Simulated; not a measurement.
# Zr4TlSb7, a composed functional: a self-consistent calculation at fixed positions

Program: an electronic-structure code (development build), plane waves with its own PAW datasets. The cell is a crystal's, with a point defect. It was generated, and needn't be a real material.

## Input

Lengths are in Å, energies in eV and positions fractional. Keys for the starting density, mixing and convergence are left out.

```yaml
crystal:
  lattice:
    - [7.165242, -0.070696, 0.026592]
    - [-0.093835, 9.742868, 0.209151]
    - [0.014424, 0.085472, 3.963507]
  atoms:
    - { symbol: Zr, position: [0.221326, 0.836698, 0.220883] }
    - { symbol: Zr, position: [0.770725, 0.165226, 0.744924] }
    - { symbol: Zr, position: [0.732304, 0.661279, 0.213374] }
    - { symbol: Zr, position: [0.262232, 0.359057, 0.751436] }
    - { symbol: Tl, position: [0.097466, 0.144147, 0.257361] }
    - { symbol: Sb, position: [0.904155, 0.84673, 0.752617] }
    - { symbol: Sb, position: [0.588514, 0.354276, 0.280883] }
    - { symbol: Sb, position: [0.399225, 0.66162, 0.751737] }
    - { symbol: Sb, position: [0.134056, 0.546853, 0.217357] }
    - { symbol: Sb, position: [0.882334, 0.46865, 0.747944] }
    - { symbol: Sb, position: [0.626384, 0.953817, 0.207776] }
    - { symbol: Sb, position: [0.354091, 0.060139, 0.757209] }
kpoints:
  mp_grid: { grid: [3, 2, 5], shift: [0.0, 0.0, 0.5] }
magnetization:
  spin_polarized: false
scf:
  occupations: { method: fermi_dirac, width: 0.136 }
  lower_state_search: "off"
hamiltonian:
  pseudopotentials: { kind: paw }
  xc:
    exchange: { pbe: { weight: 1.0, kappa: 0.596, mu: 0.1281 } }
    correlation: lyp
basis:
  ecutwfc: 420
```

## Result

- Free energy: -72532.4020 eV per cell, -6044.3668 eV per atom (its zero depends on the PAW datasets)
- Energy extrapolated to zero smearing: -72532.2432 eV per cell
- Valence electrons: 166
- k-points at the start of the run: 16
- Spin: not polarised

Electrons near each atom are the smooth valence density's integral over a sphere (radii in Å: Zr 1.40, Tl 1.40, Sb 1.40). The spheres may overlap, only waves up to 11 Å⁻¹ are summed, and the values aren't ionic charges.

| Atom | Electrons |
|---|---|
| Zr 1 | 10.10 |
| Zr 2 | 10.01 |
| Zr 3 | 10.11 |
| Zr 4 | 10.12 |
| Tl 5 | 11.53 |
| Sb 6 | 13.31 |
| Sb 7 | 13.26 |
| Sb 8 | 13.32 |
| Sb 9 | 13.46 |
| Sb 10 | 13.39 |
| Sb 11 | 13.30 |
| Sb 12 | 13.32 |

Long-wave Fourier components of the smooth valence density, as its integral over the cell times exp(-iG·r), in electrons:

| h k l | d, Å | Re | Im |
|---|---|---|---|
| 0 1 0 | 9.735 | -2.70 | 3.75 |
| 1 0 0 | 7.164 | 0.74 | -1.85 |
| 1 -1 0 | 5.825 | -6.81 | -1.40 |
| 1 1 0 | 5.716 | -7.13 | 3.62 |
| 0 2 0 | 4.867 | 10.5 | -0.48 |
| 1 -2 0 | 4.064 | 14.4 | -1.60 |
| 1 2 0 | 3.990 | -8.31 | -1.15 |
| 0 0 1 | 3.961 | 6.22 | 3.06 |
| 0 1 1 | 3.725 | 5.64 | 6.30 |
| 0 1 -1 | 3.615 | -1.77 | 5.83 |
| 2 0 0 | 3.582 | -16.5 | 0.88 |
| 1 0 1 | 3.478 | 2.23 | 2.55 |
| 1 0 -1 | 3.455 | -1.11 | -4.17 |
| 2 -1 0 | 3.383 | 9.95 | 0.05 |

This state isn't known to be the ground state.
